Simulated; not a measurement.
# Rb2Cl6Mn2, r2SCAN: a self-consistent calculation at fixed positions

Program: an electronic-structure code (development build), plane waves with its own PAW datasets. The cell is a slab in vacuum. It was generated, and needn't be a real material.

## Input

Lengths are in Å, energies in eV and positions fractional. Keys for the starting density, mixing and convergence are left out.

```yaml
crystal:
  lattice:
    - [7.28978, 0.0, 0.0]
    - [3.665124, -9.03961, 0.0]
    - [0.0, 0.0, 20.21798732]
  atoms:
    - { symbol: Rb, position: [0.44918, 0.405593, 0.445383] }
    - { symbol: Rb, position: [0.632876, 0.849336, 0.42524352] }
    - { symbol: Cl, position: [0.331886, 0.044792, 0.51864946] }
    - { symbol: Cl, position: [0.513302, 0.684048, 0.55897078] }
    - { symbol: Cl, position: [0.211529, 0.844406, 0.42041771] }
    - { symbol: Cl, position: [0.015844, 0.668139, 0.57958229] }
    - { symbol: Cl, position: [0.887702, 0.063482, 0.52194136] }
    - { symbol: Cl, position: [0.908801, 0.409827, 0.47238118] }
    - { symbol: Mn, position: [0.09844, 0.146163, 0.44233366] }
    - { symbol: Mn, position: [0.176178, 0.888044, 0.54658939] }
kpoints:
  mp_grid: { grid: [3, 2, 1], shift: [0.5, 0.0, 0.0] }
magnetization:
  spin_polarized: false
scf:
  occupations: { method: fermi_dirac, width: 0.0214 }
  lower_state_search: "off"
hamiltonian:
  pseudopotentials: { kind: paw }
  xc: r2scan
efield:
  axis: 3
  dipole_correction: true
basis:
  ecutwfc: 500
```

## Result

- Free energy: -20870.4798 eV per cell, -2087.0480 eV per atom (its zero depends on the PAW datasets)
- Energy extrapolated to zero smearing: -20870.4733 eV per cell
- Valence electrons: 90
- k-points at the start of the run: 4
- Spin: not polarised

Electrons near each atom are the smooth valence density's integral over a sphere (radii in Å: Rb 1.40, Cl 1.28, Mn 1.40). The spheres may overlap, only waves up to 11 Å⁻¹ are summed, and the values aren't ionic charges.

| Atom | Electrons |
|---|---|
| Rb 1 | 7.42 |
| Rb 2 | 7.46 |
| Cl 3 | 6.34 |
| Cl 4 | 6.14 |
| Cl 5 | 6.20 |
| Cl 6 | 6.08 |
| Cl 7 | 6.26 |
| Cl 8 | 6.14 |
| Mn 9 | 14.09 |
| Mn 10 | 14.14 |

Long-wave Fourier components of the smooth valence density, as the integral over the cell of the density times exp(-iG·r), in electrons:

| h k l | d, Å | Re | Im |
|---|---|---|---|
| 0 0 1 | 20.218 | -83.3 | -4.49 |
| 0 0 2 | 10.109 | 65.2 | 7.47 |
| 0 1 0 | 9.040 | 21.8 | 9.52 |
| 0 1 1 | 8.252 | -28.1 | -9.30 |
| 0 1 -1 | 8.252 | -13.1 | -5.82 |
| 1 1 0 | 6.766 | 14.4 | -24.6 |
| 1 0 0 | 6.756 | 14.0 | -21.1 |
| 0 0 3 | 6.739 | -40.6 | -8.07 |
| 0 1 2 | 6.738 | 31.3 | 4.56 |
| 0 1 -2 | 6.738 | 3.34 | 0.40 |
| 1 1 1 | 6.416 | -17.9 | 25.9 |
| 1 1 -1 | 6.416 | -9.41 | 20.9 |
| 1 0 1 | 6.407 | -13.1 | 21.1 |
| 1 0 -1 | 6.407 | -13.3 | 18.0 |

This state isn't known to be the ground state. Spin polarisation was switched off, and a magnetic state may lie much lower.
